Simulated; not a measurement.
# Rb2Li2Cr2O8, r2SCAN: a self-consistent calculation at fixed positions

Program: an electronic-structure code (development build), plane waves with its own PAW datasets. The cell matches entry 2100907 of the Crystallography Open Database, at 0.973 times its volume per atom.

## Input

Lengths are in Å, energies in eV and positions fractional. Keys for the starting density, mixing and convergence are left out.

```yaml
crystal:
  lattice:
    - [2.7104, 4.694545, 0.0]
    - [-2.7104, 4.694545, 0.0]
    - [0.0, 0.0, 9.056134]
  atoms:
    - { symbol: Rb, position: [0.0, 0.0, 0.0] }
    - { symbol: Rb, position: [0.0, 0.0, 0.5] }
    - { symbol: Li, position: [0.3333, 0.3334, 0.182] }
    - { symbol: Li, position: [0.6666, 0.6667, 0.682] }
    - { symbol: Cr, position: [0.3333, 0.3334, 0.7917] }
    - { symbol: Cr, position: [0.6666, 0.6667, 0.2917] }
    - { symbol: O, position: [0.3333, 0.3334, 0.97] }
    - { symbol: O, position: [0.6666, 0.6667, 0.47] }
    - { symbol: O, position: [0.401, 0.964, 0.2349] }
    - { symbol: O, position: [0.036, 0.365, 0.7349] }
    - { symbol: O, position: [0.635, 0.401, 0.2349] }
    - { symbol: O, position: [0.599, 0.036, 0.7349] }
    - { symbol: O, position: [0.964, 0.635, 0.2349] }
    - { symbol: O, position: [0.365, 0.599, 0.7349] }
kpoints:
  mp_grid: { grid: [4, 4, 2], shift: [0.0, 0.0, 0.0] }
magnetization:
  spin_polarized: false
scf:
  occupations: { method: fermi_dirac, width: 0.0706 }
  lower_state_search: "off"
hamiltonian:
  pseudopotentials: { kind: paw }
  xc: r2scan
basis:
  ecutwfc: 500
```

## Result

- Free energy: -18289.5907 eV per cell, -1306.3993 eV per atom (its zero depends on the PAW datasets)
- Energy extrapolated to zero smearing: -18289.5907 eV per cell
- Valence electrons: 100
- k-points at the start of the run: 20
- Spin: not polarised

Electrons near each atom are the smooth valence density's integral over a sphere (radii in Å: Rb 1.40, Li 1.40, Cr 1.40, O 0.95). The spheres may overlap, only waves up to 11 Å⁻¹ are summed, and the values aren't ionic charges.

| Atom | Electrons |
|---|---|
| Rb 1 | 7.46 |
| Rb 2 | 7.45 |
| Li 3 | 3.83 |
| Li 4 | 3.83 |
| Cr 5 | 17.37 |
| Cr 6 | 17.37 |
| O 7 | 5.77 |
| O 8 | 5.77 |
| O 9 | 5.77 |
| O 10 | 5.77 |
| O 11 | 5.77 |
| O 12 | 5.77 |
| O 13 | 5.77 |
| O 14 | 5.77 |

Long-wave Fourier components of the smooth valence density, as the integral over the cell of the density times exp(-iG·r), in electrons:

| h k l | d, Å | Re | Im |
|---|---|---|---|
| 0 1 0 | 4.694 | -11.9 | 0.01 |
| 1 0 0 | 4.694 | -11.9 | -0.01 |
| 1 1 0 | 4.694 | -11.9 | 0.00 |
| 0 0 2 | 4.528 | -31.9 | 5.61 |
| 0 1 1 | 4.168 | 20.5 | -15.0 |
| 0 1 -1 | 4.168 | -20.5 | -15.0 |
| 1 0 1 | 4.168 | 20.5 | -15.0 |
| 1 0 -1 | 4.168 | -20.5 | -15.0 |
| 1 1 1 | 4.168 | -20.5 | 15.0 |
| 1 1 -1 | 4.168 | 20.5 | 15.0 |
| 0 1 2 | 3.259 | 19.0 | -4.18 |
| 0 1 -2 | 3.259 | 19.0 | 4.17 |
| 1 0 2 | 3.259 | 19.0 | -4.17 |
| 1 0 -2 | 3.259 | 19.0 | 4.18 |

This state isn't known to be the ground state. Spin polarisation was switched off, and a magnetic state may lie much lower.
